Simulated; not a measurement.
# KScS2, r2SCAN: a self-consistent calculation at fixed positions

Program: an electronic-structure code (development build), plane waves with its own PAW datasets. The cell is strained, with displaced atoms. It was generated, and needn't be a real material.

## Input

Lengths are in Å, energies in eV and positions fractional. Keys for the starting density, mixing and convergence are left out.

```yaml
crystal:
  lattice:
    - [3.916131, -0.005819, -0.011794]
    - [-1.963105, 3.375413, 0.00763]
    - [-0.019047, -2.24453, 7.409973]
  atoms:
    - { symbol: K, position: [0.984778, 0.925106, 0.981856] }
    - { symbol: Sc, position: [0.499838, 0.985215, 0.482247] }
    - { symbol: S, position: [0.28545, 0.493407, 0.701635] }
    - { symbol: S, position: [0.72753, 0.532068, 0.299254] }
kpoints:
  mp_grid: { grid: [5, 6, 3], shift: [0.0, 0.5, 0.5] }
magnetization:
  spin_polarized: false
scf:
  occupations: { method: fermi_dirac, width: 0.0247 }
  lower_state_search: "off"
hamiltonian:
  pseudopotentials: { kind: paw }
  xc: r2scan
basis:
  ecutwfc: 500
```

## Result

- Free energy: -5502.4902 eV per cell, -1375.6226 eV per atom (its zero depends on the PAW datasets)
- Energy extrapolated to zero smearing: -5502.4902 eV per cell
- Valence electrons: 32
- k-points at the start of the run: 45
- Spin: not polarised

Electrons near each atom are the smooth valence density's integral over a sphere (radii in Å: K 1.40, Sc 1.40, S 1.32). The spheres may overlap, only waves up to 11 Å⁻¹ are summed, and the values aren't ionic charges.

| Atom | Electrons |
|---|---|
| K 1 | 7.87 |
| Sc 2 | 9.32 |
| S 3 | 5.34 |
| S 4 | 5.40 |

Long-wave Fourier components of the smooth valence density, as its integral over the cell times exp(-iG·r), in electrons:

| h k l | d, Å | Re | Im |
|---|---|---|---|
| 0 0 1 | 7.411 | -5.02 | -0.12 |
| 0 0 2 | 3.705 | 6.85 | 2.96 |
| 1 -1 0 | 3.355 | 0.40 | -1.34 |
| 1 0 0 | 3.341 | -2.40 | 0.57 |
| 0 1 -1 | 3.334 | -0.36 | 1.96 |
| 1 0 -1 | 3.240 | 6.60 | -0.63 |
| 1 -1 1 | 3.238 | 5.71 | -1.51 |
| 0 1 0 | 3.228 | 5.35 | 3.55 |
| 1 -1 -1 | 2.902 | 14.4 | -3.32 |
| 1 0 1 | 2.883 | 15.7 | 1.46 |
| 0 1 -2 | 2.882 | 15.1 | 0.08 |
| 1 0 -2 | 2.698 | 2.07 | 0.55 |
| 1 -1 2 | 2.689 | 0.20 | -1.36 |
| 0 1 1 | 2.688 | 0.04 | 1.19 |

This state isn't known to be the ground state.
